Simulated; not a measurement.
# Sn2H2Br2, r2SCAN: a self-consistent calculation at fixed positions

Program: an electronic-structure code (development build), plane waves with its own PAW datasets. The cell is a known structure type with other elements put in, at an estimated volume. It was generated, and needn't be a real material.

## Input

Lengths are in Å, energies in eV and positions fractional. Keys for the starting density, mixing and convergence are left out.

```yaml
crystal:
  lattice:
    - [3.893982, 0.0, 0.0]
    - [0.0, 3.893982, 0.0]
    - [0.0, 0.0, 7.984783]
  atoms:
    - { symbol: Sn, position: [0.0, 0.5, 0.14] }
    - { symbol: Sn, position: [0.5, 0.0, 0.86] }
    - { symbol: H, position: [0.0, 0.0, 0.0] }
    - { symbol: H, position: [0.5, 0.5, 0.0] }
    - { symbol: Br, position: [0.0, 0.5, 0.67] }
    - { symbol: Br, position: [0.5, 0.0, 0.33] }
kpoints:
  mp_grid: { grid: [5, 5, 3], shift: [0.5, 0.5, 0.5] }
magnetization:
  spin_polarized: false
scf:
  occupations: { method: fermi_dirac }
  lower_state_search: "off"
hamiltonian:
  pseudopotentials: { kind: paw }
  xc: r2scan
basis:
  ecutwfc: 500
```

## Result

- Free energy: -17695.5708 eV per cell, -2949.2618 eV per atom (its zero depends on the PAW datasets)
- Energy extrapolated to zero smearing: -17695.5684 eV per cell
- Valence electrons: 44
- k-points at the start of the run: 12
- Spin: not polarised

Electrons near each atom are the smooth valence density's integral over a sphere (radii in Å: Sn 1.40, H 0.66, Br 1.40). The spheres may overlap, only waves up to 11 Å⁻¹ are summed, and the values aren't ionic charges.

| Atom | Electrons |
|---|---|
| Sn 1 | 12.01 |
| Sn 2 | 12.01 |
| H 3 | 0.65 |
| H 4 | 0.65 |
| Br 5 | 6.05 |
| Br 6 | 6.05 |

Long-wave Fourier components of the smooth valence density, as its integral over the cell times exp(-iG·r), in electrons:

| h k l | d, Å | Re | Im |
|---|---|---|---|
| 0 0 1 | 7.985 | 12.0 | 0.00 |
| 0 0 2 | 3.992 | -6.64 | 0.00 |
| 0 1 1 | 3.500 | 0.00 | 7.55 |
| 0 1 -1 | 3.500 | 0.00 | -7.55 |
| 1 0 1 | 3.500 | 0.00 | -7.55 |
| 1 0 -1 | 3.500 | 0.00 | 7.55 |
| 0 1 2 | 2.788 | 0.00 | 19.1 |
| 0 1 -2 | 2.788 | 0.00 | -19.1 |
| 1 0 2 | 2.788 | 0.00 | -19.1 |
| 1 0 -2 | 2.788 | 0.00 | 19.1 |
| 1 1 0 | 2.753 | -18.4 | 0.00 |
| 1 -1 0 | 2.753 | -18.4 | 0.00 |
| 0 0 3 | 2.662 | -7.11 | 0.00 |
| 1 1 1 | 2.603 | -5.82 | 0.00 |

This state isn't known to be the ground state.
